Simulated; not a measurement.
# Li4Zn2Ge2Al8, PBE: a self-consistent calculation at fixed positions

Program: an electronic-structure code (development build), plane waves with its own PAW datasets. The cell is a known structure type with other elements put in, then strained and with its atoms displaced. It was generated, and needn't be a real material.

## Input

Lengths are in Å, energies in eV and positions fractional. Keys for the starting density, mixing and convergence are left out.

```yaml
crystal:
  lattice:
    - [5.96795, 0.002897, -0.101526]
    - [0.003033, 6.325563, 0.081498]
    - [-0.135987, 0.097936, 7.657461]
  atoms:
    - { symbol: Li, position: [0.044267, 0.837779, 0.883641] }
    - { symbol: Li, position: [0.550045, 0.154552, 0.385698] }
    - { symbol: Li, position: [0.53681, 0.683533, 0.114758] }
    - { symbol: Li, position: [0.034494, 0.318337, 0.621266] }
    - { symbol: Zn, position: [0.527331, 0.677698, 0.644495] }
    - { symbol: Zn, position: [0.027866, 0.317769, 0.143427] }
    - { symbol: Ge, position: [0.023043, 0.818487, 0.388947] }
    - { symbol: Ge, position: [0.521376, 0.184568, 0.881982] }
    - { symbol: Al, position: [0.648426, 0.340882, 0.649863] }
    - { symbol: Al, position: [0.151118, 0.660879, 0.155776] }
    - { symbol: Al, position: [0.64091, 0.848664, 0.883198] }
    - { symbol: Al, position: [0.143571, 0.137685, 0.385486] }
    - { symbol: Al, position: [0.654642, 0.80628, 0.399188] }
    - { symbol: Al, position: [0.172128, 0.188051, 0.89685] }
    - { symbol: Al, position: [0.151777, 0.681328, 0.630851] }
    - { symbol: Al, position: [0.645841, 0.319414, 0.13236] }
kpoints:
  mp_grid: { grid: [3, 3, 3], shift: [0.0, 0.0, 0.5] }
magnetization:
  spin_polarized: false
scf:
  occupations: { method: fermi_dirac }
  lower_state_search: "off"
hamiltonian:
  pseudopotentials: { kind: paw }
  xc: pbe
basis:
  ecutwfc: 420
```

## Result

- Free energy: -20329.4298 eV per cell, -1270.5894 eV per atom (its zero depends on the PAW datasets)
- Energy extrapolated to zero smearing: -20329.3260 eV per cell
- Valence electrons: 88
- k-points at the start of the run: 14
- Spin: not polarised

Electrons near each atom are the smooth valence density's integral over a sphere (radii in Å: Li 1.40, Zn 1.40, Ge 1.40, Al 1.40). The spheres may overlap, only waves up to 11 Å⁻¹ are summed, and the values aren't ionic charges.

| Atom | Electrons |
|---|---|
| Li 1 | 3.04 |
| Li 2 | 3.08 |
| Li 3 | 3.14 |
| Li 4 | 3.10 |
| Zn 5 | 11.84 |
| Zn 6 | 11.73 |
| Ge 7 | 13.74 |
| Ge 8 | 13.73 |
| Al 9 | 2.31 |
| Al 10 | 2.22 |
| Al 11 | 2.30 |
| Al 12 | 2.36 |
| Al 13 | 2.34 |
| Al 14 | 2.41 |
| Al 15 | 2.36 |
| Al 16 | 2.24 |

Long-wave Fourier components of the smooth valence density, as its integral over the cell times exp(-iG·r), in electrons:

| h k l | d, Å | Re | Im |
|---|---|---|---|
| 0 0 1 | 7.652 | -0.40 | 0.58 |
| 0 1 0 | 6.324 | 1.87 | 0.00 |
| 1 0 0 | 5.965 | -0.29 | -0.24 |
| 0 1 1 | 4.937 | -0.01 | -23.1 |
| 0 1 -1 | 4.814 | -0.51 | -22.3 |
| 1 0 -1 | 4.786 | -2.04 | 25.8 |
| 1 0 1 | 4.627 | -9.12 | -25.6 |
| 1 1 0 | 4.343 | 0.44 | 2.68 |
| 1 -1 0 | 4.336 | 0.40 | -3.07 |
| 1 -1 -1 | 3.844 | -9.62 | 0.97 |
| 0 0 2 | 3.826 | -0.71 | 3.48 |
| 1 1 -1 | 3.789 | -9.30 | 0.53 |
| 1 1 1 | 3.765 | -9.33 | 1.46 |
| 1 -1 1 | 3.705 | -7.79 | 2.18 |

This state isn't known to be the ground state.
